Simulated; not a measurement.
# Er2Ni2Si4, a composed functional: a self-consistent calculation at fixed positions

Program: an electronic-structure code (development build), plane waves with its own PAW datasets. The cell is strained, with displaced atoms. It was generated, and needn't be a real material.

## Input

Lengths are in Å, energies in eV and positions fractional. Keys for the starting density, mixing and convergence are left out.

```yaml
crystal:
  lattice:
    - [3.985656, -0.067903, -0.042585]
    - [2.134945, -8.470299, -0.101823]
    - [0.042472, -0.038376, -3.974352]
  atoms:
    - { symbol: Er, position: [0.12529, 0.793315, 0.786555] }
    - { symbol: Er, position: [0.886141, 0.192209, 0.215514] }
    - { symbol: Ni, position: [0.282045, 0.368531, 0.736258] }
    - { symbol: Ni, position: [0.724884, 0.631634, 0.221109] }
    - { symbol: Si, position: [0.435746, 0.088446, 0.752857] }
    - { symbol: Si, position: [0.508201, 0.922017, 0.236656] }
    - { symbol: Si, position: [0.717285, 0.518503, 0.773526] }
    - { symbol: Si, position: [0.274172, 0.491888, 0.227975] }
kpoints:
  mp_grid: { grid: [5, 2, 5], shift: [0.0, 0.5, 0.5] }
magnetization:
  spin_polarized: false
scf:
  occupations: { method: gaussian, width: 0.0115 }
  lower_state_search: "off"
hamiltonian:
  pseudopotentials: { kind: paw }
  xc:
    exchange: { pbe: { weight: 1.0, kappa: 1.183, mu: 0.2193 } }
    correlation: lyp
basis:
  ecutwfc: 420
```

## Result

- Free energy: -38410.9648 eV per cell, -4801.3706 eV per atom (its zero depends on the PAW datasets)
- Energy extrapolated to zero smearing: -38410.9611 eV per cell
- Valence electrons: 96
- k-points at the start of the run: 25
- Spin: not polarised

Electrons near each atom are the smooth valence density's integral over a sphere (radii in Å: Er 1.40, Ni 1.38, Si 1.40). The spheres may overlap, only waves up to 11 Å⁻¹ are summed, and the values aren't ionic charges.

| Atom | Electrons |
|---|---|
| Er 1 | 20.08 |
| Er 2 | 20.09 |
| Ni 3 | 18.12 |
| Ni 4 | 18.25 |
| Si 5 | 3.56 |
| Si 6 | 3.54 |
| Si 7 | 3.88 |
| Si 8 | 3.78 |

Long-wave Fourier components of the smooth valence density, as its integral over the cell times exp(-iG·r), in electrons:

| h k l | d, Å | Re | Im |
|---|---|---|---|
| 0 1 0 | 8.432 | -11.4 | 0.62 |
| 0 2 0 | 4.216 | -24.1 | -2.99 |
| 0 0 1 | 3.973 | 9.80 | 0.15 |
| 1 1 0 | 3.906 | 7.95 | 0.14 |
| 1 0 0 | 3.848 | 14.8 | -1.45 |
| 0 1 1 | 3.620 | -6.03 | 1.73 |
| 0 1 -1 | 3.568 | 7.89 | 4.84 |
| 1 2 0 | 3.303 | 20.9 | -1.18 |
| 1 -1 0 | 3.200 | 9.92 | 0.15 |
| 0 2 1 | 2.919 | -45.7 | -5.57 |
| 0 2 -1 | 2.865 | 35.8 | -2.31 |
| 1 1 1 | 2.821 | -28.1 | -2.61 |
| 0 3 0 | 2.811 | -3.34 | -2.95 |
| 1 0 1 | 2.786 | 46.8 | 1.92 |

This state isn't known to be the ground state.
